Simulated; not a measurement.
# Zr2Rh, PBEsol with spin-orbit coupling: a self-consistent calculation at fixed positions

Program: an electronic-structure code (development build), plane waves with its own PAW datasets. The cell is a known structure type with other elements put in, at an estimated volume. It was generated, and needn't be a real material.

## Input

Lengths are in Å, energies in eV and positions fractional. Keys for the starting density, mixing and convergence are left out.

```yaml
crystal:
  lattice:
    - [0.0, 3.248147, 0.0]
    - [3.248147, 0.0, 0.0]
    - [1.624074, 1.624074, -5.346396]
  atoms:
    - { symbol: Zr, position: [0.3446, 0.3446, 0.3108] }
    - { symbol: Zr, position: [0.6554, 0.6554, 0.6892] }
    - { symbol: Rh, position: [0.0, 0.0, 0.0] }
kpoints:
  mp_grid: { grid: [6, 6, 4], shift: [0.0, 0.0, 0.0] }
magnetization:
  noncollinear: true
  spin_orbit: true
scf:
  occupations: { method: fermi_dirac }
hamiltonian:
  pseudopotentials: { kind: paw_fr }
  xc: pbesol
basis:
  ecutwfc: 420
```

## Result

- Free energy: -14601.1563 eV per cell, -4867.0521 eV per atom (its zero depends on the PAW datasets)
- Energy extrapolated to zero smearing: -14601.1128 eV per cell
- Valence electrons: 41
- k-points at the start of the run: 47
- Spin: spinor wavefunctions, with every site's spin moment under 0.01 μB

Electrons near each atom are the smooth valence density's integral over a sphere (radii in Å: Zr 1.40, Rh 1.40). The spheres may overlap, only waves up to 11 Å⁻¹ are summed, and the values aren't ionic charges.

| Atom | Electrons |
|---|---|
| Zr 1 | 10.16 |
| Zr 2 | 10.16 |
| Rh 3 | 16.33 |

Long-wave Fourier components of the smooth valence density, as the integral over the cell of the density times exp(-iG·r), in electrons:

| h k l | d, Å | Re | Im |
|---|---|---|---|
| 0 0 1 | 5.346 | 7.55 | 0.00 |
| 0 1 0 | 3.108 | 4.14 | 0.00 |
| 0 1 1 | 3.108 | 4.14 | 0.00 |
| 1 0 0 | 3.108 | 4.14 | 0.00 |
| 1 0 1 | 3.108 | 4.14 | 0.00 |
| 0 0 2 | 2.673 | 2.28 | 0.00 |
| 0 1 2 | 2.401 | 17.0 | 0.00 |
| 0 1 -1 | 2.401 | 17.0 | 0.00 |
| 1 0 2 | 2.401 | 17.0 | 0.00 |
| 1 0 -1 | 2.401 | 17.0 | 0.00 |
| 1 1 1 | 2.297 | 16.1 | 0.00 |
| 1 -1 0 | 2.297 | 16.1 | 0.00 |
| 1 1 0 | 2.110 | 4.60 | 0.00 |
| 1 1 2 | 2.110 | 4.60 | 0.00 |

This state isn't known to be the ground state.
